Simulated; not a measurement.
# F24Au4O8, r2SCAN: a self-consistent calculation at fixed positions

Program: an electronic-structure code (development build), plane waves with its own PAW datasets. The cell is a slab in vacuum. It was generated, and needn't be a real material.

## Input

Lengths are in Å, energies in eV and positions fractional. Keys for the starting density, mixing and convergence are left out.

```yaml
crystal:
  lattice:
    - [5.048358, 0.0, 0.0]
    - [-0.921367, -4.975493, 0.0]
    - [0.0, 0.0, 29.010518]
  atoms:
    - { symbol: F, position: [0.678234, 0.729714, 0.039148] }
    - { symbol: F, position: [0.623522, 0.544452, 0.208731] }
    - { symbol: F, position: [0.610748, 0.34362, 0.37825] }
    - { symbol: F, position: [0.548318, 0.143551, 0.548852] }
    - { symbol: F, position: [0.324879, 0.229138, 0.011421] }
    - { symbol: F, position: [0.283556, 0.028657, 0.17921] }
    - { symbol: F, position: [0.238924, 0.824378, 0.350889] }
    - { symbol: F, position: [0.208778, 0.638267, 0.522074] }
    - { symbol: F, position: [0.194368, 0.869187, 0.078189] }
    - { symbol: F, position: [0.152543, 0.667412, 0.247902] }
    - { symbol: F, position: [0.107678, 0.480678, 0.417827] }
    - { symbol: F, position: [0.073954, 0.293518, 0.584736] }
    - { symbol: F, position: [0.762818, 0.877721, 0.14318] }
    - { symbol: F, position: [0.733119, 0.693054, 0.314674] }
    - { symbol: F, position: [0.694447, 0.502922, 0.481765] }
    - { symbol: F, position: [0.666295, 0.30592, 0.653346] }
    - { symbol: Au, position: [0.985972, 0.96993, 0.026427] }
    - { symbol: Au, position: [0.956631, 0.768442, 0.196358] }
    - { symbol: Au, position: [0.906718, 0.585077, 0.362145] }
    - { symbol: Au, position: [0.888085, 0.406149, 0.533991] }
    - { symbol: O, position: [0.52376, 0.297567, 0.119947] }
    - { symbol: O, position: [0.490765, 0.101217, 0.286286] }
    - { symbol: O, position: [0.462571, 0.912478, 0.456712] }
    - { symbol: O, position: [0.423776, 0.718262, 0.62693] }
    - { symbol: O, position: [0.412278, 0.450524, 0.102282] }
    - { symbol: O, position: [0.39285, 0.263459, 0.273273] }
    - { symbol: O, position: [0.352347, 0.064826, 0.441909] }
    - { symbol: O, position: [0.31803, 0.886585, 0.613516] }
    - { symbol: F, position: [0.8898, 0.244565, 0.066518] }
    - { symbol: F, position: [0.860978, 0.052301, 0.234483] }
    - { symbol: F, position: [0.820112, 0.859295, 0.402621] }
    - { symbol: F, position: [0.78212, 0.675377, 0.572723] }
    - { symbol: F, position: [0.063214, 0.499501, 0.157143] }
    - { symbol: F, position: [0.023763, 0.315709, 0.327546] }
    - { symbol: F, position: [0.984809, 0.121579, 0.493849] }
    - { symbol: F, position: [0.959544, 0.932062, 0.665002] }
kpoints:
  mp_grid: { grid: [4, 4, 1], shift: [0.0, 0.0, 0.0] }
magnetization:
  spin_polarized: false
scf:
  occupations: { method: fermi_dirac }
  lower_state_search: "off"
hamiltonian:
  pseudopotentials: { kind: paw }
  xc: r2scan
basis:
  ecutwfc: 500
```

## Result

- Free energy: -76563.5237 eV per cell, -2126.7645 eV per atom (its zero depends on the PAW datasets)
- Energy extrapolated to zero smearing: -76563.0147 eV per cell
- Valence electrons: 292
- k-points at the start of the run: 10
- Spin: not polarised

Electrons near each atom are the smooth valence density's integral over a sphere (radii in Å: F 0.96, Au 1.40, O 0.95). The spheres may overlap, only waves up to 11 Å⁻¹ are summed, and the values aren't ionic charges.

| Atom | Electrons |
|---|---|
| F 1 | 6.72 |
| F 2 | 6.68 |
| F 3 | 6.75 |
| F 4 | 6.61 |
| F 5 | 6.64 |
| F 6 | 6.63 |
| F 7 | 6.68 |
| F 8 | 6.70 |
| F 9 | 6.62 |
| F 10 | 6.68 |
| F 11 | 6.63 |
| F 12 | 6.68 |
| F 13 | 6.65 |
| F 14 | 6.80 |
| F 15 | 6.68 |
| F 16 | 6.38 |
| Au 17 | 18.15 |
| Au 18 | 18.50 |
| Au 19 | 19.07 |
| Au 20 | 18.58 |
| O 21 | 5.92 |
| O 22 | 6.14 |
| O 23 | 6.06 |
| O 24 | 5.92 |
| O 25 | 5.93 |
| O 26 | 6.14 |
| O 27 | 6.06 |
| O 28 | 5.90 |
| F 29 | 6.63 |
| F 30 | 6.65 |
| F 31 | 6.66 |
| F 32 | 6.65 |
| F 33 | 6.66 |
| F 34 | 6.70 |
| F 35 | 6.62 |
| F 36 | 6.38 |

Long-wave Fourier components of the smooth valence density, as the integral over the cell of the density times exp(-iG·r), in electrons:

| h k l | d, Å | Re | Im |
|---|---|---|---|
| 0 0 1 | 29.011 | -53.2 | -103 |
| 0 0 2 | 14.505 | 34.3 | -48.8 |
| 0 0 3 | 9.670 | 5.07 | 0.64 |
| 0 0 4 | 7.253 | -3.15 | -25.5 |
| 0 0 5 | 5.802 | 27.2 | 0.23 |
| 0 1 0 | 4.976 | -4.77 | 14.8 |
| 1 0 0 | 4.964 | 49.5 | 23.8 |
| 0 1 1 | 4.904 | 54.9 | 12.8 |
| 0 1 -1 | 4.904 | 13.7 | -1.37 |
| 1 0 1 | 4.893 | 2.34 | -37.4 |
| 1 0 -1 | 4.893 | -8.81 | 6.21 |
| 0 0 6 | 4.835 | 27.9 | -50.3 |
| 0 1 2 | 4.706 | 2.19 | -37.3 |
| 0 1 -2 | 4.706 | 2.13 | -5.50 |

This state isn't known to be the ground state.
